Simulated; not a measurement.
# S2Zr2F2, r2SCAN: a self-consistent calculation at fixed positions

Program: an electronic-structure code (development build), plane waves with its own PAW datasets. The cell is a known structure type with other elements put in, then strained and with its atoms displaced. It was generated, and needn't be a real material.

## Input

Lengths are in Å, energies in eV and positions fractional. Keys for the starting density, mixing and convergence are left out.

```yaml
crystal:
  lattice:
    - [3.704383, 0.040611, -0.02312]
    - [0.040611, 3.70377, 0.078584]
    - [-0.040227, 0.136732, 6.445222]
  atoms:
    - { symbol: S, position: [0.275928, 0.200761, 0.681225] }
    - { symbol: S, position: [0.741618, 0.810604, 0.384842] }
    - { symbol: Zr, position: [0.292448, 0.190721, 0.196829] }
    - { symbol: Zr, position: [0.805312, 0.78016, 0.760735] }
    - { symbol: F, position: [0.798532, 0.310224, 0.027219] }
    - { symbol: F, position: [0.198684, 0.833598, 0.981158] }
kpoints:
  mp_grid: { grid: [5, 5, 3], shift: [0.0, 0.5, 0.5] }
magnetization:
  spin_polarized: false
scf:
  occupations: { method: gaussian, width: 0.1293 }
  lower_state_search: "off"
hamiltonian:
  pseudopotentials: { kind: paw }
  xc: r2scan
basis:
  ecutwfc: 500
```

## Result

- Free energy: -11827.4683 eV per cell, -1971.2447 eV per atom (its zero depends on the PAW datasets)
- Energy extrapolated to zero smearing: -11827.4483 eV per cell
- Valence electrons: 50
- k-points at the start of the run: 38
- Spin: not polarised

Electrons near each atom are the smooth valence density's integral over a sphere (radii in Å: S 1.32, Zr 1.40, F 0.96). The spheres may overlap, only waves up to 11 Å⁻¹ are summed, and the values aren't ionic charges.

| Atom | Electrons |
|---|---|
| S 1 | 5.62 |
| S 2 | 5.58 |
| Zr 3 | 10.14 |
| Zr 4 | 10.24 |
| F 5 | 6.82 |
| F 6 | 6.89 |

Long-wave Fourier components of the smooth valence density, as its integral over the cell times exp(-iG·r), in electrons:

| h k l | d, Å | Re | Im |
|---|---|---|---|
| 0 0 1 | 6.441 | 11.0 | 1.44 |
| 1 0 0 | 3.704 | 3.48 | -0.10 |
| 0 1 0 | 3.701 | 7.28 | -0.08 |
| 0 1 1 | 3.269 | -8.51 | -3.02 |
| 1 0 -1 | 3.229 | 8.89 | -6.02 |
| 0 0 2 | 3.220 | -2.27 | -2.98 |
| 1 0 1 | 3.192 | -2.08 | 0.74 |
| 0 1 -1 | 3.151 | 8.95 | -2.49 |
| 1 1 0 | 2.647 | -4.47 | -1.83 |
| 1 -1 0 | 2.589 | 3.86 | -7.88 |
| 0 1 2 | 2.482 | -10.6 | 0.45 |
| 1 1 1 | 2.467 | 5.98 | -4.45 |
| 1 0 -2 | 2.446 | 6.11 | -0.51 |
| 1 -1 -1 | 2.435 | -7.86 | -7.01 |

This state isn't known to be the ground state.
